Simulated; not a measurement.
# Ti2F12Zr2O8Se2Nb4, r2SCAN: a self-consistent calculation at fixed positions

Program: an electronic-structure code (development build), plane waves with its own PAW datasets. The cell is a stack of two films. It was generated, and needn't be a real material.

## Input

Lengths are in Å, energies in eV and positions fractional. Keys for the starting density, mixing and convergence are left out.

```yaml
crystal:
  lattice:
    - [6.040339, 0.141099, 0.096548]
    - [2.877016, -5.234447, -0.010999]
    - [0.276548, 0.194511, 16.715792]
  atoms:
    - { symbol: Ti, position: [0.721143, 0.856889, 0.035815] }
    - { symbol: Ti, position: [0.050409, 0.188933, 0.318457] }
    - { symbol: F, position: [0.220978, 0.84407, 0.24379] }
    - { symbol: F, position: [0.560821, 0.171691, 0.524267] }
    - { symbol: F, position: [0.54696, 0.198478, 0.111379] }
    - { symbol: F, position: [0.882927, 0.529977, 0.386537] }
    - { symbol: F, position: [0.552572, 0.679526, 0.107607] }
    - { symbol: F, position: [0.876386, 0.016224, 0.386466] }
    - { symbol: F, position: [0.224431, 0.348759, 0.245893] }
    - { symbol: F, position: [0.541954, 0.690567, 0.524502] }
    - { symbol: F, position: [0.709324, 0.358357, 0.246077] }
    - { symbol: F, position: [0.048429, 0.680775, 0.525173] }
    - { symbol: F, position: [0.05648, 0.681171, 0.108558] }
    - { symbol: F, position: [0.391169, 0.013676, 0.38991] }
    - { symbol: Zr, position: [0.37457, 0.523943, 0.175877] }
    - { symbol: Zr, position: [0.714937, 0.851472, 0.456483] }
    - { symbol: O, position: [0.700867, 0.757986, 0.824207] }
    - { symbol: O, position: [0.198665, 0.626372, 0.823849] }
    - { symbol: O, position: [0.892922, 0.935078, 0.932385] }
    - { symbol: O, position: [0.012794, 0.43981, 0.934694] }
    - { symbol: O, position: [0.204095, 0.123713, 0.741871] }
    - { symbol: O, position: [0.703598, 0.250995, 0.743193] }
    - { symbol: O, position: [0.007216, 0.939478, 0.630548] }
    - { symbol: O, position: [0.889761, 0.439085, 0.632427] }
    - { symbol: Se, position: [0.94644, 0.692676, 0.880363] }
    - { symbol: Se, position: [0.953308, 0.187591, 0.688719] }
    - { symbol: Nb, position: [0.257676, 0.023481, 0.878077] }
    - { symbol: Nb, position: [0.621904, 0.368386, 0.879979] }
    - { symbol: Nb, position: [0.623052, 0.868736, 0.687816] }
    - { symbol: Nb, position: [0.273057, 0.511517, 0.689303] }
kpoints:
  mp_grid: { grid: [4, 4, 1], shift: [0.0, 0.0, 0.0] }
magnetization:
  spin_polarized: false
scf:
  occupations: { method: fermi_dirac }
  lower_state_search: "off"
hamiltonian:
  pseudopotentials: { kind: paw }
  xc: r2scan
basis:
  ecutwfc: 500
```

## Result

- Free energy: -56870.3749 eV per cell, -1895.6792 eV per atom (its zero depends on the PAW datasets)
- Energy extrapolated to zero smearing: -56869.9331 eV per cell
- Valence electrons: 264
- k-points at the start of the run: 10
- Spin: not polarised

Electrons near each atom are the smooth valence density's integral over a sphere (radii in Å: Ti 1.40, F 0.96, Zr 1.40, O 0.95, Se 1.40, Nb 1.40). The spheres may overlap, only waves up to 11 Å⁻¹ are summed, and the values aren't ionic charges.

| Atom | Electrons |
|---|---|
| Ti 1 | 10.59 |
| Ti 2 | 10.62 |
| F 3 | 6.76 |
| F 4 | 6.71 |
| F 5 | 6.76 |
| F 6 | 6.76 |
| F 7 | 6.76 |
| F 8 | 6.77 |
| F 9 | 6.77 |
| F 10 | 6.70 |
| F 11 | 6.72 |
| F 12 | 6.69 |
| F 13 | 6.74 |
| F 14 | 6.74 |
| Zr 15 | 10.20 |
| Zr 16 | 10.15 |
| O 17 | 5.79 |
| O 18 | 5.84 |
| O 19 | 5.94 |
| O 20 | 5.78 |
| O 21 | 5.81 |
| O 22 | 5.86 |
| O 23 | 5.74 |
| O 24 | 5.73 |
| Se 25 | 18.54 |
| Se 26 | 18.15 |
| Nb 27 | 10.91 |
| Nb 28 | 10.91 |
| Nb 29 | 10.87 |
| Nb 30 | 10.86 |

Long-wave Fourier components of the smooth valence density, as its integral over the cell times exp(-iG·r), in electrons:

| h k l | d, Å | Re | Im |
|---|---|---|---|
| 0 0 1 | 16.706 | 2.71 | 31.1 |
| 0 0 2 | 8.353 | -24.7 | 10.1 |
| 0 0 3 | 5.569 | -4.42 | 2.84 |
| 1 0 0 | 5.358 | 20.2 | 19.7 |
| 0 1 0 | 5.299 | 3.54 | 13.6 |
| 1 0 1 | 5.161 | -15.9 | 12.1 |
| 1 1 0 | 5.134 | -9.58 | 11.6 |
| 0 1 -1 | 5.083 | -10.7 | 7.12 |
| 1 0 -1 | 5.045 | 7.43 | -19.8 |
| 0 1 1 | 5.020 | -17.5 | 17.1 |
| 1 1 1 | 4.930 | -0.27 | 12.0 |
| 1 1 -1 | 4.885 | 2.84 | 19.9 |
| 1 0 2 | 4.592 | -14.9 | 53.0 |
| 0 1 -2 | 4.519 | 11.9 | 22.6 |

This state isn't known to be the ground state.
